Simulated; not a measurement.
# AgNi4Na, PBE: a self-consistent calculation at fixed positions

Program: an electronic-structure code (development build), plane waves with its own PAW datasets. The cell is a known structure type with other elements put in, at an estimated volume. It was generated, and needn't be a real material.

## Input

Lengths are in Å, energies in eV and positions fractional. Keys for the starting density, mixing and convergence are left out.

```yaml
crystal:
  lattice:
    - [0.0, 3.447228, 3.447228]
    - [3.447228, 0.0, 3.447228]
    - [3.447228, 3.447228, 0.0]
  atoms:
    - { symbol: Ag, position: [0.25, 0.25, 0.25] }
    - { symbol: Ni, position: [0.625, 0.625, 0.625] }
    - { symbol: Ni, position: [0.125, 0.625, 0.625] }
    - { symbol: Ni, position: [0.625, 0.625, 0.125] }
    - { symbol: Ni, position: [0.625, 0.125, 0.625] }
    - { symbol: Na, position: [0.0, 0.0, 0.0] }
kpoints:
  mp_grid: { grid: [5, 5, 5], shift: [0.0, 0.0, 0.0] }
magnetization:
  spin_polarized: false
scf:
  occupations: { method: fermi_dirac, width: 0.0122 }
  lower_state_search: "off"
hamiltonian:
  pseudopotentials: { kind: paw }
  xc: pbe
basis:
  ecutwfc: 420
```

## Result

- Free energy: -32434.5193 eV per cell, -5405.7532 eV per atom (its zero depends on the PAW datasets)
- Energy extrapolated to zero smearing: -32434.5139 eV per cell
- Valence electrons: 100
- k-points at the start of the run: 10
- Spin: not polarised

Electrons near each atom are the smooth valence density's integral over a sphere (radii in Å: Ag 1.40, Ni 1.38, Na 1.40). The spheres may overlap, only waves up to 11 Å⁻¹ are summed, and the values aren't ionic charges.

| Atom | Electrons |
|---|---|
| Ag 1 | 18.01 |
| Ni 2 | 17.77 |
| Ni 3 | 17.77 |
| Ni 4 | 17.77 |
| Ni 5 | 17.77 |
| Na 6 | 8.52 |

Long-wave Fourier components of the smooth valence density, as its integral over the cell times exp(-iG·r), in electrons:

| h k l | d, Å | Re | Im |
|---|---|---|---|
| 0 0 1 | 3.981 | -14.1 | 6.61 |
| 0 1 0 | 3.981 | -14.1 | 6.61 |
| 1 0 0 | 3.981 | -14.1 | 6.61 |
| 1 1 1 | 3.981 | -14.1 | -6.61 |
| 0 1 1 | 3.447 | -6.78 | 0.00 |
| 1 0 1 | 3.447 | -6.78 | 0.00 |
| 1 1 0 | 3.447 | -6.78 | 0.00 |
| 1 2 1 | 2.438 | 16.6 | 0.00 |
| 2 1 1 | 2.438 | 16.6 | 0.00 |
| 0 1 -1 | 2.438 | 16.6 | 0.00 |
| 1 0 -1 | 2.438 | 16.6 | 0.00 |
| 1 1 2 | 2.438 | 16.6 | 0.00 |
| 1 -1 0 | 2.438 | 16.6 | 0.00 |
| 1 1 -1 | 2.079 | 20.7 | -24.0 |

This state isn't known to be the ground state.
